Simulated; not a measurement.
# La4V2Si4C2, a composed functional: a self-consistent calculation at fixed positions

Program: an electronic-structure code (development build), plane waves with its own PAW datasets. The cell is a known structure type with other elements put in, at an estimated volume. It was generated, and needn't be a real material.

## Input

Lengths are in Å, energies in eV and positions fractional. Keys for the starting density, mixing and convergence are left out.

```yaml
crystal:
  lattice:
    - [7.050402, 0.0, 0.0]
    - [0.0, 7.050402, 0.0]
    - [0.0, 0.0, 4.235584]
  atoms:
    - { symbol: La, position: [0.17667, 0.67667, 0.5] }
    - { symbol: La, position: [0.32333, 0.17667, 0.5] }
    - { symbol: La, position: [0.82333, 0.32333, 0.5] }
    - { symbol: La, position: [0.67667, 0.82333, 0.5] }
    - { symbol: V, position: [0.0, 0.0, 0.0] }
    - { symbol: V, position: [0.5, 0.5, 0.0] }
    - { symbol: Si, position: [0.37504, 0.87504, 0.0] }
    - { symbol: Si, position: [0.12496, 0.37504, 0.0] }
    - { symbol: Si, position: [0.62496, 0.12496, 0.0] }
    - { symbol: Si, position: [0.87504, 0.62496, 0.0] }
    - { symbol: C, position: [0.0, 0.0, 0.5] }
    - { symbol: C, position: [0.5, 0.5, 0.5] }
kpoints:
  mp_grid: { grid: [3, 3, 4], shift: [0.0, 0.0, 0.0] }
magnetization:
  spin_polarized: false
scf:
  occupations: { method: fermi_dirac, width: 0.0608 }
  lower_state_search: "off"
hamiltonian:
  pseudopotentials: { kind: paw }
  xc: { exchange: { slater: 0.39, b88: 0.61 }, correlation: pbe }
total_charge: -1
basis:
  ecutwfc: 420
```

## Result

- Free energy: -33431.1285 eV per cell, -2785.9274 eV per atom (its zero depends on the PAW datasets)
- Energy extrapolated to zero smearing: -33431.0860 eV per cell
- Valence electrons: 95
- k-points at the start of the run: 9
- Spin: not polarised

Electrons near each atom are the smooth valence density's integral over a sphere (radii in Å: La 1.40, V 1.40, Si 1.40, C 1.06). The spheres may overlap, only waves up to 11 Å⁻¹ are summed, and the values aren't ionic charges.

| Atom | Electrons |
|---|---|
| La 1 | 8.51 |
| La 2 | 8.51 |
| La 3 | 8.51 |
| La 4 | 8.51 |
| V 5 | 12.30 |
| V 6 | 12.30 |
| Si 7 | 3.52 |
| Si 8 | 3.52 |
| Si 9 | 3.52 |
| Si 10 | 3.52 |
| C 11 | 3.70 |
| C 12 | 3.70 |

Long-wave Fourier components of the smooth valence density, as its integral over the cell times exp(-iG·r), in electrons:

| h k l | d, Å | Re | Im |
|---|---|---|---|
| 1 1 0 | 4.985 | 17.4 | 0.00 |
| 1 -1 0 | 4.985 | 17.4 | 0.00 |
| 0 0 1 | 4.236 | -2.99 | 0.00 |
| 0 2 0 | 3.525 | 11.5 | 0.00 |
| 2 0 0 | 3.525 | 11.5 | 0.00 |
| 1 1 1 | 3.228 | 13.3 | 0.00 |
| 1 1 -1 | 3.228 | 13.3 | 0.00 |
| 1 -1 1 | 3.228 | 13.3 | 0.00 |
| 1 -1 -1 | 3.228 | 13.3 | 0.00 |
| 1 2 0 | 3.153 | -8.92 | 0.00 |
| 1 -2 0 | 3.153 | 8.92 | 0.00 |
| 2 1 0 | 3.153 | 8.92 | 0.00 |
| 2 -1 0 | 3.153 | -8.92 | 0.00 |
| 0 2 1 | 2.709 | 19.1 | 0.00 |

This state isn't known to be the ground state.
